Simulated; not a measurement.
# C4K2Cu2, r2SCANh: a self-consistent calculation at fixed positions

Program: an electronic-structure code (development build), plane waves with its own PAW datasets. The cell is strained, with displaced atoms. It was generated, and needn't be a real material.

## Input

Lengths are in Å, energies in eV and positions fractional. Keys for the starting density, mixing and convergence are left out.

```yaml
crystal:
  lattice:
    - [4.937012, -0.005944, -0.029028]
    - [-0.005944, 4.903547, -0.025366]
    - [-0.04498, -0.039305, 7.696202]
  atoms:
    - { symbol: C, position: [0.135543, 0.509519, 0.509072] }
    - { symbol: C, position: [0.516441, 0.125186, 0.992934] }
    - { symbol: C, position: [0.87579, 0.501839, 0.51451] }
    - { symbol: C, position: [0.492214, 0.885356, 0.987803] }
    - { symbol: K, position: [0.005795, 0.02445, 0.255777] }
    - { symbol: K, position: [0.967684, 0.039139, 0.754762] }
    - { symbol: Cu, position: [0.479929, 0.508288, 0.989461] }
    - { symbol: Cu, position: [0.506822, 0.504412, 0.484939] }
kpoints:
  mp_grid: { grid: [2, 2, 1], shift: [0, 0, 0] }
magnetization:
  spin_polarized: false
scf:
  occupations: { method: methfessel_paxton, width: 0.0144 }
hamiltonian:
  pseudopotentials: { kind: paw }
  xc: r2scanh
basis:
  ecutwfc: 500
```

## Result

The hybrid ran on the mesh above. Its free energy and density were then corrected to a 4×4×3 mesh, by adding the change that an r2SCAN run showed between the two meshes.

- Free energy: -17349.7364 eV per cell, -2168.7171 eV per atom (its zero depends on the PAW datasets)
- Valence electrons: 72
- k-points at the start of the run: 4
- Spin: not polarised

Electrons near each atom are the smooth valence density's integral over a sphere (radii in Å: C 1.06, K 1.40, Cu 1.40). The spheres may overlap, only waves up to 11 Å⁻¹ are summed, and the values aren't ionic charges.

| Atom | Electrons |
|---|---|
| C 1 | 4.23 |
| C 2 | 4.48 |
| C 3 | 4.26 |
| C 4 | 4.49 |
| K 5 | 7.78 |
| K 6 | 7.81 |
| Cu 7 | 18.91 |
| Cu 8 | 18.99 |

Long-wave Fourier components of the smooth valence density, as the integral over the cell of the density times exp(-iG·r), in electrons:

| h k l | d, Å | Re | Im |
|---|---|---|---|
| 0 0 1 | 7.696 | 0.02 | 0.53 |
| 1 0 0 | 4.937 | -22.4 | -0.24 |
| 0 1 0 | 4.903 | -22.3 | -1.30 |
| 1 0 -1 | 4.178 | -9.11 | -2.65 |
| 0 1 -1 | 4.155 | 10.2 | -0.16 |
| 1 0 1 | 4.133 | -11.8 | -2.09 |
| 0 1 1 | 4.116 | 11.1 | 0.20 |
| 0 0 2 | 3.848 | 31.1 | 5.75 |
| 1 -1 0 | 3.483 | 33.4 | 5.59 |
| 1 1 0 | 3.475 | 34.8 | -0.80 |
| 1 1 -1 | 3.185 | 0.78 | 2.93 |
| 1 -1 -1 | 3.175 | 1.18 | 4.28 |
| 1 -1 1 | 3.172 | -2.55 | 1.47 |
| 1 1 1 | 3.148 | -0.92 | 1.38 |

This state isn't known to be the ground state.
